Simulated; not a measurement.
# Ba2ScCu3O7, r2SCAN: a self-consistent calculation at fixed positions

Program: an electronic-structure code (development build), plane waves with its own PAW datasets. The cell is a known structure type with other elements put in, at an estimated volume. It was generated, and needn't be a real material.

## Input

Lengths are in Å, energies in eV and positions fractional. Keys for the starting density, mixing and convergence are left out.

```yaml
crystal:
  lattice:
    - [3.77840288, 0.0, 0.0]
    - [0.0, 3.84559509, 0.0]
    - [0.0, 0.0, 11.52895571]
  atoms:
    - { symbol: Ba, position: [0.5, 0.5, 0.1837] }
    - { symbol: Ba, position: [0.5, 0.5, 0.8163] }
    - { symbol: Sc, position: [0.5, 0.5, 0.5] }
    - { symbol: Cu, position: [0.0, 0.0, 0.0] }
    - { symbol: Cu, position: [0.0, 0.0, 0.3546] }
    - { symbol: Cu, position: [0.0, 0.0, 0.6454] }
    - { symbol: O, position: [0.0, 0.0, 0.1593] }
    - { symbol: O, position: [0.0, 0.0, 0.8407] }
    - { symbol: O, position: [0.5, 0.0, 0.378] }
    - { symbol: O, position: [0.5, 0.0, 0.622] }
    - { symbol: O, position: [0.0, 0.5, 0.3772] }
    - { symbol: O, position: [0.0, 0.5, 0.6228] }
    - { symbol: O, position: [0.0, 0.5, 0.0] }
kpoints:
  mp_grid: { grid: [5, 5, 2], shift: [0.0, 0.5, 0.0] }
magnetization:
  spin_polarized: false
scf:
  occupations: { method: gaussian, width: 0.0141 }
  lower_state_search: "off"
hamiltonian:
  pseudopotentials: { kind: paw }
  xc: r2scan
basis:
  ecutwfc: 500
```

## Result

- Free energy: -37950.7633 eV per cell, -2919.2895 eV per atom (its zero depends on the PAW datasets)
- Energy extrapolated to zero smearing: -37950.7629 eV per cell
- Valence electrons: 130
- k-points at the start of the run: 18
- Spin: not polarised

Electrons near each atom are the smooth valence density's integral over a sphere (radii in Å: Ba 1.40, Sc 1.40, Cu 1.40, O 0.95). The spheres may overlap, only waves up to 11 Å⁻¹ are summed, and the values aren't ionic charges.

| Atom | Electrons |
|---|---|
| Ba 1 | 7.39 |
| Ba 2 | 7.39 |
| Sc 3 | 9.40 |
| Cu 4 | 19.50 |
| Cu 5 | 19.25 |
| Cu 6 | 19.25 |
| O 7 | 5.70 |
| O 8 | 5.70 |
| O 9 | 5.70 |
| O 10 | 5.70 |
| O 11 | 5.70 |
| O 12 | 5.70 |
| O 13 | 5.66 |

Long-wave Fourier components of the smooth valence density, as its integral over the cell times exp(-iG·r), in electrons:

| h k l | d, Å | Re | Im |
|---|---|---|---|
| 0 0 1 | 11.529 | -11.8 | 0.00 |
| 0 0 2 | 5.764 | 9.46 | 0.00 |
| 0 1 0 | 3.846 | 35.1 | 0.00 |
| 0 0 3 | 3.843 | 36.5 | 0.00 |
| 1 0 0 | 3.778 | 45.5 | 0.00 |
| 0 1 1 | 3.648 | 0.23 | 0.00 |
| 0 1 -1 | 3.648 | 0.23 | 0.00 |
| 1 0 1 | 3.591 | 10.4 | 0.00 |
| 1 0 -1 | 3.591 | 10.4 | 0.00 |
| 0 1 2 | 3.199 | -2.67 | 0.00 |
| 0 1 -2 | 3.199 | -2.67 | 0.00 |
| 1 0 2 | 3.160 | 6.52 | 0.00 |
| 1 0 -2 | 3.160 | 6.52 | 0.00 |
| 0 0 4 | 2.882 | -24.1 | 0.00 |

This state isn't known to be the ground state.
